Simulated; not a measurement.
# Tb6Pd4, a composed functional: a self-consistent calculation at fixed positions

Program: an electronic-structure code (development build), plane waves with its own PAW datasets. The cell is a known structure type with other elements put in, at an estimated volume. It was generated, and needn't be a real material.

## Input

Lengths are in Å, energies in eV and positions fractional. Keys for the starting density, mixing and convergence are left out.

```yaml
crystal:
  lattice:
    - [7.86291999, 0.0, 0.0]
    - [0.0, 7.86291999, 0.0]
    - [0.0, 0.0, 4.1958498]
  atoms:
    - { symbol: Tb, position: [0.173, 0.673, 0.5] }
    - { symbol: Tb, position: [0.327, 0.173, 0.5] }
    - { symbol: Tb, position: [0.827, 0.327, 0.5] }
    - { symbol: Tb, position: [0.673, 0.827, 0.5] }
    - { symbol: Pd, position: [0.377, 0.877, 0.0] }
    - { symbol: Pd, position: [0.123, 0.377, 0.0] }
    - { symbol: Pd, position: [0.623, 0.123, 0.0] }
    - { symbol: Pd, position: [0.877, 0.623, 0.0] }
    - { symbol: Tb, position: [0.0, 0.0, 0.0] }
    - { symbol: Tb, position: [0.5, 0.5, 0.0] }
kpoints:
  mp_grid: { grid: [3, 3, 4], shift: [0.0, 0.0, 0.5] }
magnetization:
  spin_polarized: false
scf:
  occupations: { method: fermi_dirac, width: 0.0418 }
  lower_state_search: "off"
hamiltonian:
  pseudopotentials: { kind: paw }
  xc:
    exchange: { pbe: { weight: 1.0, kappa: 1.033, mu: 0.1933 } }
    correlation: { pbe: { weight: 1.0, beta: 0.0698 } }
basis:
  ecutwfc: 420
```

## Result

- Free energy: -87277.4109 eV per cell, -8727.7411 eV per atom (its zero depends on the PAW datasets)
- Energy extrapolated to zero smearing: -87276.5704 eV per cell
- Valence electrons: 186
- k-points at the start of the run: 6
- Spin: not polarised

Electrons near each atom are the smooth valence density's integral over a sphere (radii in Å: Tb 1.40, Pd 1.40). The spheres may overlap, only waves up to 11 Å⁻¹ are summed, and the values aren't ionic charges.

| Atom | Electrons |
|---|---|
| Tb 1 | 16.81 |
| Tb 2 | 16.81 |
| Tb 3 | 16.81 |
| Tb 4 | 16.81 |
| Pd 5 | 17.26 |
| Pd 6 | 17.26 |
| Pd 7 | 17.26 |
| Pd 8 | 17.26 |
| Tb 9 | 16.86 |
| Tb 10 | 16.86 |

Long-wave Fourier components of the smooth valence density, as its integral over the cell times exp(-iG·r), in electrons:

| h k l | d, Å | Re | Im |
|---|---|---|---|
| 1 1 0 | 5.560 | -14.2 | 0.00 |
| 1 -1 0 | 5.560 | -14.2 | 0.00 |
| 0 0 1 | 4.196 | 28.7 | 0.00 |
| 0 2 0 | 3.932 | -2.47 | 0.00 |
| 2 0 0 | 3.932 | -2.47 | 0.00 |
| 1 2 0 | 3.516 | -1.35 | 0.00 |
| 1 -2 0 | 3.516 | 1.35 | 0.00 |
| 2 1 0 | 3.516 | 1.35 | 0.00 |
| 2 -1 0 | 3.516 | -1.35 | 0.00 |
| 1 1 1 | 3.349 | 10.1 | 0.00 |
| 1 1 -1 | 3.349 | 10.1 | 0.00 |
| 1 -1 1 | 3.349 | 10.1 | 0.00 |
| 1 -1 -1 | 3.349 | 10.1 | 0.00 |
| 0 2 1 | 2.869 | 49.0 | 0.00 |

This state isn't known to be the ground state.
